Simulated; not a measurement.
# Pb4Cr2O10, PBE: a self-consistent calculation at fixed positions

Program: an electronic-structure code (development build), plane waves with its own PAW datasets. The cell matches entry 9000199 of the Crystallography Open Database, at 0.992 times its volume per atom.

## Input

Lengths are in Å, energies in eV and positions fractional. Keys for the starting density, mixing and convergence are left out.

```yaml
crystal:
  lattice:
    - [6.98183143, 2.8299331, 0.0]
    - [6.98183143, -2.8299331, 0.0]
    - [3.03293031, 0.0, -6.43947164]
  atoms:
    - { symbol: Pb, position: [0.4794, 0.4794, 0.7672] }
    - { symbol: Pb, position: [0.5206, 0.5206, 0.2328] }
    - { symbol: Pb, position: [0.8569, 0.8569, 0.613] }
    - { symbol: Pb, position: [0.1431, 0.1431, 0.387] }
    - { symbol: Cr, position: [0.1693, 0.1693, 0.8407] }
    - { symbol: Cr, position: [0.8307, 0.8307, 0.1593] }
    - { symbol: O, position: [0.093, 0.093, 0.1016] }
    - { symbol: O, position: [0.907, 0.907, 0.8984] }
    - { symbol: O, position: [0.2989, 0.2989, 0.7995] }
    - { symbol: O, position: [0.7011, 0.7011, 0.2005] }
    - { symbol: O, position: [0.3793, 0.9103, 0.7338] }
    - { symbol: O, position: [0.0897, 0.6207, 0.2662] }
    - { symbol: O, position: [0.6207, 0.0897, 0.2662] }
    - { symbol: O, position: [0.9103, 0.3793, 0.7338] }
    - { symbol: O, position: [0.7413, 0.2587, 0.5] }
    - { symbol: O, position: [0.2587, 0.7413, 0.5] }
kpoints:
  mp_grid: { grid: [4, 4, 3], shift: [0.0, 0.0, 0.0] }
magnetization:
  spin_polarized: true
scf:
  occupations: { method: gaussian, width: 0.1594 }
hamiltonian:
  pseudopotentials: { kind: paw }
  xc: pbe
basis:
  ecutwfc: 420
```

## Result

- Free energy: -60055.7128 eV per cell, -3753.4821 eV per atom (its zero depends on the PAW datasets)
- Energy extrapolated to zero smearing: -60055.7128 eV per cell
- Valence electrons: 144
- k-points at the start of the run: 17
- Spin: collinear, with every site's spin moment under 0.01 μB

Electrons near each atom are the smooth valence density's integral over a sphere (radii in Å: Pb 1.40, Cr 1.40, O 0.95). The spheres may overlap, only waves up to 11 Å⁻¹ are summed, and the values aren't ionic charges.

| Atom | Electrons |
|---|---|
| Pb 1 | 11.92 |
| Pb 2 | 11.92 |
| Pb 3 | 11.86 |
| Pb 4 | 11.86 |
| Cr 5 | 16.51 |
| Cr 6 | 16.51 |
| O 7 | 5.65 |
| O 8 | 5.65 |
| O 9 | 5.64 |
| O 10 | 5.64 |
| O 11 | 5.68 |
| O 12 | 5.68 |
| O 13 | 5.68 |
| O 14 | 5.68 |
| O 15 | 5.66 |
| O 16 | 5.66 |

Long-wave Fourier components of the smooth valence density, as its integral over the cell times exp(-iG·r), in electrons:

| h k l | d, Å | Re | Im |
|---|---|---|---|
| 0 0 1 | 6.439 | -2.99 | 0.00 |
| 1 1 0 | 6.316 | 5.30 | 0.00 |
| 1 1 1 | 5.952 | -4.24 | 0.00 |
| 0 1 0 | 5.165 | 9.88 | 0.00 |
| 1 0 0 | 5.165 | 9.88 | 0.00 |
| 0 1 1 | 4.423 | 17.2 | 0.00 |
| 1 0 1 | 4.423 | 17.2 | 0.00 |
| 1 1 -1 | 3.776 | -16.8 | 0.00 |
| 0 1 -1 | 3.725 | -14.5 | 0.00 |
| 1 0 -1 | 3.725 | -14.5 | 0.00 |
| 1 1 2 | 3.544 | 25.4 | 0.00 |
| 1 2 1 | 3.529 | -8.81 | 0.00 |
| 2 1 1 | 3.529 | -8.81 | 0.00 |
| 2 2 1 | 3.482 | -27.3 | 0.00 |

This state isn't known to be the ground state.
